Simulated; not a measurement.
# Cr2F6Tl2, PBE +U: a self-consistent calculation at fixed positions

Program: an electronic-structure code (development build), plane waves with its own PAW datasets. The cell is a known structure type with other elements put in, at an estimated volume. It was generated, and needn't be a real material.

## Input

Lengths are in Å, energies in eV and positions fractional. Keys for the starting density, mixing and convergence are left out.

```yaml
crystal:
  lattice:
    - [4.22604134, 0.0, 0.0]
    - [0.0, 4.22604134, 0.0]
    - [0.0, 0.0, 8.45208268]
  atoms:
    - { symbol: Cr, position: [0.0, 0.0, 0.0], spin: 4.0 }
    - { symbol: Cr, position: [0.0, 0.0, 0.5], spin: 4.0 }
    - { symbol: F, position: [0.5, 0.0, 0.0] }
    - { symbol: F, position: [0.5, 0.0, 0.5] }
    - { symbol: F, position: [0.0, 0.5, 0.0] }
    - { symbol: F, position: [0.0, 0.5, 0.5] }
    - { symbol: F, position: [0.0, 0.0, 0.25] }
    - { symbol: F, position: [0.0, 0.0, 0.75] }
    - { symbol: Tl, position: [0.5, 0.5, 0.25] }
    - { symbol: Tl, position: [0.5, 0.5, 0.75] }
kpoints:
  mp_grid: { grid: [4, 4, 2], shift: [0.0, 0.0, 0.0] }
magnetization:
  spin_polarized: true
scf:
  occupations: { method: fermi_dirac, width: 0.0217 }
hamiltonian:
  pseudopotentials: { kind: paw }
  xc: pbe
  hubbard:
    projectors: all-electron-ortho-atomic
    sites: [{ species: Cr, l: d, u_eff: 2.61 }]
basis:
  ecutwfc: 420
```

## Result

- Free energy: -34495.8168 eV per cell, -3449.5817 eV per atom (its zero depends on the PAW datasets)
- Energy extrapolated to zero smearing: -34495.8165 eV per cell
- Valence electrons: 96
- k-points at the start of the run: 20 (the crystal's symmetry wasn't imposed)
- Spin: collinear
- Total spin moment of the cell: about 8.0 μB

Electrons near each atom are the smooth valence density's integral over a sphere (radii in Å: Cr 1.40, F 0.96, Tl 1.40). The spheres may overlap, only waves up to 11 Å⁻¹ are summed, and the values aren't ionic charges. The spin moments are the program's own, from other spheres that don't overlap.

| Atom | Electrons | Spin moment, μB |
|---|---|---|
| Cr 1 | 13.15 | 3.25 |
| Cr 2 | 13.14 | 3.27 |
| F 3 | 6.71 | 0.03 |
| F 4 | 6.70 | 0.01 |
| F 5 | 6.71 | 0.03 |
| F 6 | 6.70 | 0.01 |
| F 7 | 6.70 | 0.02 |
| F 8 | 6.70 | 0.02 |
| Tl 9 | 11.11 | 0.00 |
| Tl 10 | 11.11 | 0.00 |

Long-wave Fourier components of the smooth valence density, as its integral over the cell times exp(-iG·r), in electrons:

| h k l | d, Å | Re | Im |
|---|---|---|---|
| 0 0 1 | 8.452 | 0.03 | 0.00 |
| 0 0 2 | 4.226 | 16.3 | 0.00 |
| 0 1 0 | 4.226 | 16.3 | 0.00 |
| 1 0 0 | 4.226 | 16.3 | 0.00 |
| 0 1 2 | 2.988 | 21.4 | 0.00 |
| 0 1 -2 | 2.988 | 21.4 | 0.00 |
| 1 0 2 | 2.988 | 21.4 | 0.00 |
| 1 0 -2 | 2.988 | 21.4 | 0.00 |
| 1 1 0 | 2.988 | 21.4 | 0.00 |
| 1 -1 0 | 2.988 | 21.4 | 0.00 |
| 0 0 3 | 2.817 | 0.16 | 0.00 |
| 1 1 1 | 2.817 | -0.08 | 0.00 |
| 1 1 -1 | 2.817 | -0.08 | 0.00 |
| 1 -1 1 | 2.817 | -0.08 | 0.00 |

This state isn't known to be the ground state.
